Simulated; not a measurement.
# As2SrRh2, a composed functional: a self-consistent calculation at fixed positions

Program: an electronic-structure code (development build), plane waves with its own PAW datasets. The cell is a known structure type with other elements put in, then strained and with its atoms displaced. It was generated, and needn't be a real material.

## Input

Lengths are in Å, energies in eV and positions fractional. Keys for the starting density, mixing and convergence are left out.

```yaml
crystal:
  lattice:
    - [0.012163, 3.983192, 0.010891]
    - [4.071602, 0.012163, -0.024741]
    - [2.079737, 1.981013, -6.156636]
  atoms:
    - { symbol: As, position: [0.342272, 0.371951, 0.278214] }
    - { symbol: As, position: [0.597309, 0.641914, 0.715374] }
    - { symbol: Sr, position: [0.932523, 0.89688, 0.061776] }
    - { symbol: Rh, position: [0.723491, 0.255959, 0.443479] }
    - { symbol: Rh, position: [0.224659, 0.791539, 0.529298] }
kpoints:
  mp_grid: { grid: [5, 5, 3], shift: [0.0, 0.0, 0.5] }
magnetization:
  spin_polarized: false
scf:
  occupations: { method: fermi_dirac }
  lower_state_search: "off"
hamiltonian:
  pseudopotentials: { kind: paw }
  xc:
    exchange: { pbe: { weight: 1.0, kappa: 1.275, mu: 0.2189 } }
    correlation: { pbe: { weight: 1.0, beta: 0.0794 } }
basis:
  ecutwfc: 420
```

## Result

- Free energy: -26069.0066 eV per cell, -5213.8013 eV per atom (its zero depends on the PAW datasets)
- Energy extrapolated to zero smearing: -26068.9520 eV per cell
- Valence electrons: 74
- k-points at the start of the run: 38
- Spin: not polarised

Electrons near each atom are the smooth valence density's integral over a sphere (radii in Å: As 1.40, Sr 1.40, Rh 1.40). The spheres may overlap, only waves up to 11 Å⁻¹ are summed, and the values aren't ionic charges.

| Atom | Electrons |
|---|---|
| As 1 | 14.85 |
| As 2 | 14.44 |
| Sr 3 | 8.11 |
| Rh 4 | 16.78 |
| Rh 5 | 16.65 |

Long-wave Fourier components of the smooth valence density, as its integral over the cell times exp(-iG·r), in electrons:

| h k l | d, Å | Re | Im |
|---|---|---|---|
| 0 0 1 | 6.149 | -27.0 | -5.63 |
| 0 1 1 | 3.879 | -17.8 | 2.55 |
| 0 1 0 | 3.851 | -7.78 | 3.87 |
| 1 0 0 | 3.795 | -10.4 | -0.60 |
| 1 0 1 | 3.783 | -0.21 | -0.81 |
| 0 0 2 | 3.075 | 2.83 | -0.90 |
| 0 1 2 | 2.907 | 34.7 | -0.32 |
| 0 1 -1 | 2.871 | 22.1 | 1.92 |
| 1 0 -1 | 2.865 | 13.6 | 5.48 |
| 1 1 1 | 2.856 | 3.49 | 4.06 |
| 1 0 2 | 2.849 | 11.2 | -0.97 |
| 1 -1 0 | 2.838 | 3.69 | -2.72 |
| 1 1 2 | 2.595 | 12.7 | 2.80 |
| 1 -1 -1 | 2.590 | 18.1 | 3.96 |

This state isn't known to be the ground state.
